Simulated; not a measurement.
# Ru10Dy2, PBE: a self-consistent calculation at fixed positions

Program: an electronic-structure code (development build), plane waves with its own PAW datasets. The cell is a known structure type with other elements put in, at an estimated volume. It was generated, and needn't be a real material.

## Input

Lengths are in Å, energies in eV and positions fractional. Keys for the starting density, mixing and convergence are left out.

```yaml
crystal:
  lattice:
    - [0.0, 9.05073673, 0.0]
    - [-2.61272476, 4.52536836, 4.25197474]
    - [2.61272476, 4.52536836, 4.25197474]
  atoms:
    - { symbol: Ru, position: [0.33335, 5.0e-05, 0.99995], spin: -2.95 }
    - { symbol: Ru, position: [0.83335, 0.50005, 0.49995], spin: 2.95 }
    - { symbol: Ru, position: [0.16665, 0.50005, 0.49995], spin: -2.95 }
    - { symbol: Ru, position: [0.66665, 5.0e-05, 0.99995], spin: -2.95 }
    - { symbol: Dy, position: [0.0, 0.0, 0.0], spin: -3.0 }
    - { symbol: Dy, position: [0.5, 0.5, 0.5], spin: 3.0 }
    - { symbol: Ru, position: [0.25, 0.25, 0.25], spin: -2.95 }
    - { symbol: Ru, position: [0.75, 0.75, 0.75], spin: -2.95 }
    - { symbol: Ru, position: [0.0, 0.0, 0.5], spin: -2.95 }
    - { symbol: Ru, position: [0.5, 0.5, 0.0], spin: 2.95 }
    - { symbol: Ru, position: [0.0, 0.5, 0.0], spin: -2.95 }
    - { symbol: Ru, position: [0.5, 0.0, 0.5], spin: 2.95 }
kpoints:
  mp_grid: { grid: [3, 4, 4], shift: [0.0, 0.5, 0.5] }
magnetization:
  spin_polarized: true
scf:
  occupations: { method: fermi_dirac }
  lower_state_search: "off"
hamiltonian:
  pseudopotentials: { kind: paw }
  xc: pbe
basis:
  ecutwfc: 420
```

## Result

- Free energy: -79995.8939 eV per cell, -6666.3245 eV per atom (its zero depends on the PAW datasets)
- Valence electrons: 200
- Spin: collinear
- Total spin moment of the cell: about 0.0 μB

Electrons near each atom are the smooth valence density's integral over a sphere (radii in Å: Ru 1.40, Dy 1.40). The spheres may overlap, only waves up to 11 Å⁻¹ are summed, and the values aren't ionic charges. The spin moments are the program's own, from other spheres that don't overlap.

| Atom | Electrons | Spin moment, μB |
|---|---|---|
| Ru 1 | 15.31 | 0.05 |
| Ru 2 | 15.31 | -0.05 |
| Ru 3 | 15.31 | -0.05 |
| Ru 4 | 15.31 | 0.05 |
| Dy 5 | 17.82 | -4.79 |
| Dy 6 | 17.82 | 4.79 |
| Ru 7 | 15.36 | 0.00 |
| Ru 8 | 15.36 | 0.00 |
| Ru 9 | 15.36 | 0.00 |
| Ru 10 | 15.36 | 0.00 |
| Ru 11 | 15.36 | 0.00 |
| Ru 12 | 15.36 | 0.00 |

Long-wave Fourier components of the smooth valence density, as its integral over the cell times exp(-iG·r), in electrons:

| h k l | d, Å | Re | Im |
|---|---|---|---|
| 1 0 1 | 4.525 | -18.9 | -0.01 |
| 1 1 0 | 4.525 | -18.9 | 0.01 |
| 2 1 1 | 4.525 | -18.9 | 0.00 |
| 0 1 1 | 4.252 | 6.25 | 0.00 |
| 1 0 -1 | 3.099 | 25.6 | 0.01 |
| 1 -1 0 | 3.099 | 25.6 | -0.01 |
| 1 1 2 | 3.099 | 25.6 | -0.01 |
| 1 2 1 | 3.099 | 25.6 | 0.01 |
| 2 0 0 | 3.099 | 25.6 | 0.00 |
| 2 2 2 | 3.099 | 25.6 | 0.00 |
| 0 1 -1 | 2.613 | 39.0 | -0.02 |
| 3 1 2 | 2.613 | 39.0 | 0.01 |
| 3 2 1 | 2.613 | 39.0 | -0.01 |
| 2 0 2 | 2.263 | 47.4 | -0.01 |

This state isn't known to be the ground state. An open f shell has many self-consistent states, and a run often ends in a higher one.
